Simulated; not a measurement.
# Mo4S8Ga, a composed functional: a self-consistent calculation at fixed positions

Program: an electronic-structure code (development build), plane waves with its own PAW datasets. The cell is a crystal's, with a point defect. It was generated, and needn't be a real material.

## Input

Lengths are in Å, energies in eV and positions fractional. Keys for the starting density, mixing and convergence are left out.

```yaml
crystal:
  lattice:
    - [0.026579, 4.964845, 4.969781]
    - [4.971783, -0.009192, 5.005552]
    - [4.976375, 5.005207, -0.013784]
  atoms:
    - { symbol: Mo, position: [0.442343, 0.365728, 0.409296] }
    - { symbol: Mo, position: [0.83342, 0.394361, 0.352307] }
    - { symbol: S, position: [0.448052, 0.410471, 0.76681] }
    - { symbol: Mo, position: [0.405168, 0.842406, 0.346593] }
    - { symbol: S, position: [0.600018, 0.636361, 0.655636] }
    - { symbol: S, position: [0.116024, 0.676732, 0.595034] }
    - { symbol: S, position: [0.649272, 0.616472, 0.119038] }
    - { symbol: S, position: [0.638391, 0.089829, 0.661901] }
    - { symbol: S, position: [0.136311, 0.135737, 0.144588] }
    - { symbol: Mo, position: [0.514922, 0.224814, 0.11916] }
    - { symbol: S, position: [0.122009, 0.166533, 0.599263] }
    - { symbol: S, position: [0.185916, 0.60146, 0.075766] }
    - { symbol: Ga, position: [0.026002, 0.967648, 0.037828] }
kpoints:
  mp_grid: { grid: [3, 3, 3], shift: [0.5, 0.5, 0.5] }
magnetization:
  spin_polarized: false
scf:
  occupations: { method: fermi_dirac }
  lower_state_search: "off"
hamiltonian:
  pseudopotentials: { kind: paw }
  xc:
    exchange: { pbe: { weight: 1.0, kappa: 0.476, mu: 0.2075 } }
    correlation: { pbe: { weight: 1.0, beta: 0.0708 } }
basis:
  ecutwfc: 420
```

## Result

- Free energy: -30688.3550 eV per cell, -2360.6427 eV per atom (its zero depends on the PAW datasets)
- Energy extrapolated to zero smearing: -30688.2334 eV per cell
- Valence electrons: 117
- k-points at the start of the run: 14
- Spin: not polarised

Electrons near each atom are the smooth valence density's integral over a sphere (radii in Å: Mo 1.40, S 1.32, Ga 1.40). The spheres may overlap, only waves up to 11 Å⁻¹ are summed, and the values aren't ionic charges.

| Atom | Electrons |
|---|---|
| Mo 1 | 12.99 |
| Mo 2 | 12.93 |
| S 3 | 5.84 |
| Mo 4 | 12.88 |
| S 5 | 5.47 |
| S 6 | 5.31 |
| S 7 | 5.91 |
| S 8 | 5.42 |
| S 9 | 5.55 |
| Mo 10 | 12.78 |
| S 11 | 5.22 |
| S 12 | 5.44 |
| Ga 13 | 12.21 |

Long-wave Fourier components of the smooth valence density, as the integral over the cell of the density times exp(-iG·r), in electrons:

| h k l | d, Å | Re | Im |
|---|---|---|---|
| 0 0 1 | 5.775 | -5.60 | -26.9 |
| 0 1 0 | 5.768 | -4.46 | -14.2 |
| 1 1 1 | 5.754 | -6.74 | 8.77 |
| 1 0 0 | 5.713 | -17.1 | -7.02 |
| 1 1 0 | 4.994 | 18.6 | -1.27 |
| 1 0 1 | 4.989 | 10.8 | 5.28 |
| 0 1 1 | 4.961 | 7.91 | 2.47 |
| 0 1 -1 | 3.547 | 19.2 | 0.40 |
| 1 1 2 | 3.529 | 22.0 | 11.0 |
| 1 2 1 | 3.527 | 10.1 | -4.59 |
| 2 1 1 | 3.512 | 5.52 | -9.74 |
| 1 0 -1 | 3.512 | 11.7 | -6.90 |
| 1 -1 0 | 3.507 | 5.16 | -14.6 |
| 1 2 0 | 3.020 | 16.1 | -2.58 |

This state isn't known to be the ground state.
